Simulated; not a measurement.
# Ni8Si2Y2, r2SCAN: a self-consistent calculation at fixed positions

Program: an electronic-structure code (development build), plane waves with its own PAW datasets. The cell is a known structure type with other elements put in, at an estimated volume. It was generated, and needn't be a real material.

## Input

Lengths are in Å, energies in eV and positions fractional. Keys for the starting density, mixing and convergence are left out.

```yaml
crystal:
  lattice:
    - [5.162134, 0.0, 0.0]
    - [-2.581067, 4.470542, 0.0]
    - [0.0, 0.0, 7.088165]
  atoms:
    - { symbol: Ni, position: [0.3333, 0.6667, 0.0] }
    - { symbol: Ni, position: [0.6666, 0.3333, 0.0] }
    - { symbol: Si, position: [0.3333, 0.6667, 0.5] }
    - { symbol: Si, position: [0.6666, 0.3333, 0.5] }
    - { symbol: "Y", position: [0.0, 0.0, 0.5] }
    - { symbol: "Y", position: [0.0, 0.0, 0.0] }
    - { symbol: Ni, position: [0.5, 0.0, 0.283] }
    - { symbol: Ni, position: [0.5, 0.5, 0.283] }
    - { symbol: Ni, position: [0.0, 0.5, 0.283] }
    - { symbol: Ni, position: [0.0, 0.5, 0.717] }
    - { symbol: Ni, position: [0.5, 0.5, 0.717] }
    - { symbol: Ni, position: [0.5, 0.0, 0.717] }
kpoints:
  mp_grid: { grid: [4, 4, 3], shift: [0.0, 0.0, 0.5] }
magnetization:
  spin_polarized: false
scf:
  occupations: { method: fermi_dirac }
  lower_state_search: "off"
hamiltonian:
  pseudopotentials: { kind: paw }
  xc: r2scan
basis:
  ecutwfc: 500
```

## Result

- Free energy: -55764.8448 eV per cell, -4647.0704 eV per atom (its zero depends on the PAW datasets)
- Energy extrapolated to zero smearing: -55764.7204 eV per cell
- Valence electrons: 174
- k-points at the start of the run: 14
- Spin: not polarised

Electrons near each atom are the smooth valence density's integral over a sphere (radii in Å: Ni 1.38, Si 1.40, Y 1.40). The spheres may overlap, only waves up to 11 Å⁻¹ are summed, and the values aren't ionic charges.

| Atom | Electrons |
|---|---|
| Ni 1 | 17.69 |
| Ni 2 | 17.69 |
| Si 3 | 4.79 |
| Si 4 | 4.79 |
| Y 5 | 8.95 |
| Y 6 | 8.81 |
| Ni 7 | 18.20 |
| Ni 8 | 18.20 |
| Ni 9 | 18.20 |
| Ni 10 | 18.20 |
| Ni 11 | 18.20 |
| Ni 12 | 18.20 |

Long-wave Fourier components of the smooth valence density, as its integral over the cell times exp(-iG·r), in electrons:

| h k l | d, Å | Re | Im |
|---|---|---|---|
| 0 0 1 | 7.088 | 6.58 | 0.00 |
| 0 1 0 | 4.471 | -34.6 | 0.00 |
| 1 0 0 | 4.471 | -34.6 | -0.01 |
| 1 -1 0 | 4.471 | -34.6 | -0.01 |
| 0 1 1 | 3.781 | -7.01 | 0.00 |
| 0 1 -1 | 3.781 | -7.01 | 0.00 |
| 1 0 1 | 3.781 | -7.02 | 0.00 |
| 1 0 -1 | 3.781 | -7.02 | 0.00 |
| 1 -1 1 | 3.781 | -7.02 | 0.00 |
| 1 -1 -1 | 3.781 | -7.02 | 0.00 |
| 0 0 2 | 3.544 | -35.3 | 0.00 |
| 0 1 2 | 2.777 | 19.6 | 0.00 |
| 0 1 -2 | 2.777 | 19.6 | 0.00 |
| 1 0 2 | 2.777 | 19.5 | 0.00 |

This state isn't known to be the ground state.
